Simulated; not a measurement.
# Ca2Pd6O7, r2SCAN: a self-consistent calculation at fixed positions

Program: an electronic-structure code (development build), plane waves with its own PAW datasets. The cell is a crystal's, with a point defect. It was generated, and needn't be a real material.

## Input

Lengths are in Å, energies in eV and positions fractional. Keys for the starting density, mixing and convergence are left out.

```yaml
crystal:
  lattice:
    - [5.846043, -0.035824, -0.010698]
    - [-0.035824, 5.817021, -0.075447]
    - [-0.010698, -0.075447, 5.78472]
  atoms:
    - { symbol: Ca, position: [0.021453, 0.984701, 0.957531] }
    - { symbol: Ca, position: [0.549615, 0.489835, 0.536199] }
    - { symbol: Pd, position: [0.243176, 0.985752, 0.525307] }
    - { symbol: Pd, position: [0.499798, 0.743563, 0.982313] }
    - { symbol: Pd, position: [0.711564, 0.008986, 0.493088] }
    - { symbol: Pd, position: [0.50557, 0.247589, 0.97803] }
    - { symbol: Pd, position: [0.971564, 0.491199, 0.771802] }
    - { symbol: Pd, position: [0.934178, 0.51702, 0.276172] }
    - { symbol: O, position: [0.22451, 0.29346, 0.270685] }
    - { symbol: O, position: [0.251487, 0.745556, 0.752446] }
    - { symbol: O, position: [0.749423, 0.745219, 0.285657] }
    - { symbol: O, position: [0.748561, 0.240651, 0.787149] }
    - { symbol: O, position: [0.737623, 0.266693, 0.267271] }
    - { symbol: O, position: [0.2271, 0.238511, 0.769597] }
    - { symbol: O, position: [0.197795, 0.754161, 0.255435] }
kpoints:
  mp_grid: { grid: [3, 3, 3], shift: [0.5, 0.5, 0.5] }
magnetization:
  spin_polarized: false
scf:
  occupations: { method: fermi_dirac }
  lower_state_search: "off"
hamiltonian:
  pseudopotentials: { kind: paw }
  xc: r2scan
total_charge: -2
basis:
  ecutwfc: 500
```

## Result

- Free energy: -49506.5789 eV per cell, -3300.4386 eV per atom (its zero depends on the PAW datasets)
- Energy extrapolated to zero smearing: -49506.4993 eV per cell
- Valence electrons: 172
- k-points at the start of the run: 14
- Spin: not polarised

Electrons near each atom are the smooth valence density's integral over a sphere (radii in Å: Ca 1.40, Pd 1.40, O 0.95). The spheres may overlap, only waves up to 11 Å⁻¹ are summed, and the values aren't ionic charges.

| Atom | Electrons |
|---|---|
| Ca 1 | 8.71 |
| Ca 2 | 8.70 |
| Pd 3 | 17.67 |
| Pd 4 | 17.43 |
| Pd 5 | 17.67 |
| Pd 6 | 17.84 |
| Pd 7 | 17.59 |
| Pd 8 | 18.45 |
| O 9 | 5.58 |
| O 10 | 5.78 |
| O 11 | 5.92 |
| O 12 | 5.88 |
| O 13 | 5.82 |
| O 14 | 5.76 |
| O 15 | 5.67 |

Long-wave Fourier components of the smooth valence density, as its integral over the cell times exp(-iG·r), in electrons:

| h k l | d, Å | Re | Im |
|---|---|---|---|
| 1 0 0 | 5.846 | -1.46 | 5.46 |
| 0 1 0 | 5.815 | -1.94 | -3.64 |
| 0 0 1 | 5.783 | -1.25 | 4.31 |
| 0 1 -1 | 4.155 | -21.3 | -5.54 |
| 1 -1 0 | 4.148 | -23.0 | -13.3 |
| 1 0 -1 | 4.119 | -23.0 | -0.09 |
| 1 0 1 | 4.103 | -1.48 | -6.61 |
| 1 1 0 | 4.098 | -8.26 | -8.51 |
| 0 1 1 | 4.048 | -6.69 | 2.67 |
| 1 -1 1 | 3.396 | 0.65 | -1.00 |
| 1 1 -1 | 3.377 | -0.63 | -6.61 |
| 1 -1 -1 | 3.346 | 5.18 | 5.22 |
| 1 1 1 | 3.311 | 7.50 | 8.67 |
| 2 0 0 | 2.923 | 0.36 | -5.40 |

This state isn't known to be the ground state.
